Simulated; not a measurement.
# Sb2Cd2AgAu, HSE06: a self-consistent calculation at fixed positions

Program: an electronic-structure code (development build), plane waves with its own PAW datasets. The cell is a crystal's, with a point defect. It was generated, and needn't be a real material.

## Input

Lengths are in Å, energies in eV and positions fractional. Keys for the starting density, mixing and convergence are left out.

```yaml
crystal:
  lattice:
    - [-3.212189, -0.031459, 3.177664]
    - [3.119707, 0.059915, 3.085182]
    - [0.091374, 6.343296, 0.028456]
  atoms:
    - { symbol: Sb, position: [0.025822, 0.995991, 0.011366] }
    - { symbol: Sb, position: [0.50777, 0.511056, 0.478602] }
    - { symbol: Cd, position: [0.00497, 0.001225, 0.499727] }
    - { symbol: Cd, position: [0.517537, 0.503449, 0.007371] }
    - { symbol: Ag, position: [0.982662, 0.519614, 0.22334] }
    - { symbol: Au, position: [0.513725, 0.018548, 0.738706] }
kpoints:
  mp_grid: { grid: [3, 3, 2], shift: [0, 0, 0] }
magnetization:
  spin_polarized: false
scf:
  occupations: { method: fermi_dirac }
hamiltonian:
  pseudopotentials: { kind: paw }
  xc: hse06
basis:
  ecutwfc: 420
```

## Result

The hybrid ran on the mesh above. Its free energy and density were then corrected to a 4×4×3 mesh, by adding the change that a PBE run showed between the two meshes.

- Free energy: -50239.0921 eV per cell, -8373.1820 eV per atom (its zero depends on the PAW datasets)
- Valence electrons: 108
- k-points at the start of the run: 10
- Spin: not polarised

Electrons near each atom are the smooth valence density's integral over a sphere (radii in Å: Sb 1.40, Cd 1.40, Ag 1.40, Au 1.40). The spheres may overlap, only waves up to 11 Å⁻¹ are summed, and the values aren't ionic charges.

| Atom | Electrons |
|---|---|
| Sb 1 | 13.27 |
| Sb 2 | 13.21 |
| Cd 3 | 18.83 |
| Cd 4 | 18.90 |
| Ag 5 | 18.56 |
| Au 6 | 18.08 |

Long-wave Fourier components of the smooth valence density, as its integral over the cell times exp(-iG·r), in electrons:

| h k l | d, Å | Re | Im |
|---|---|---|---|
| 0 0 1 | 6.341 | 1.73 | -3.59 |
| 1 0 0 | 4.518 | 0.41 | 3.02 |
| 0 1 0 | 4.386 | -0.48 | 1.46 |
| 1 0 -1 | 3.704 | -6.83 | 26.6 |
| 1 0 1 | 3.656 | -6.06 | -26.0 |
| 0 1 1 | 3.654 | -9.64 | 29.2 |
| 0 1 -1 | 3.563 | -16.4 | -28.0 |
| 0 0 2 | 3.171 | 21.4 | -6.16 |
| 1 -1 0 | 3.164 | 21.1 | -6.49 |
| 1 1 0 | 3.130 | 20.8 | -2.06 |
| 1 -1 -1 | 2.865 | 1.25 | -1.16 |
| 1 1 1 | 2.818 | -3.67 | -2.78 |
| 1 -1 1 | 2.799 | -3.86 | -4.81 |
| 1 1 -1 | 2.796 | 1.01 | -0.22 |

This state isn't known to be the ground state.
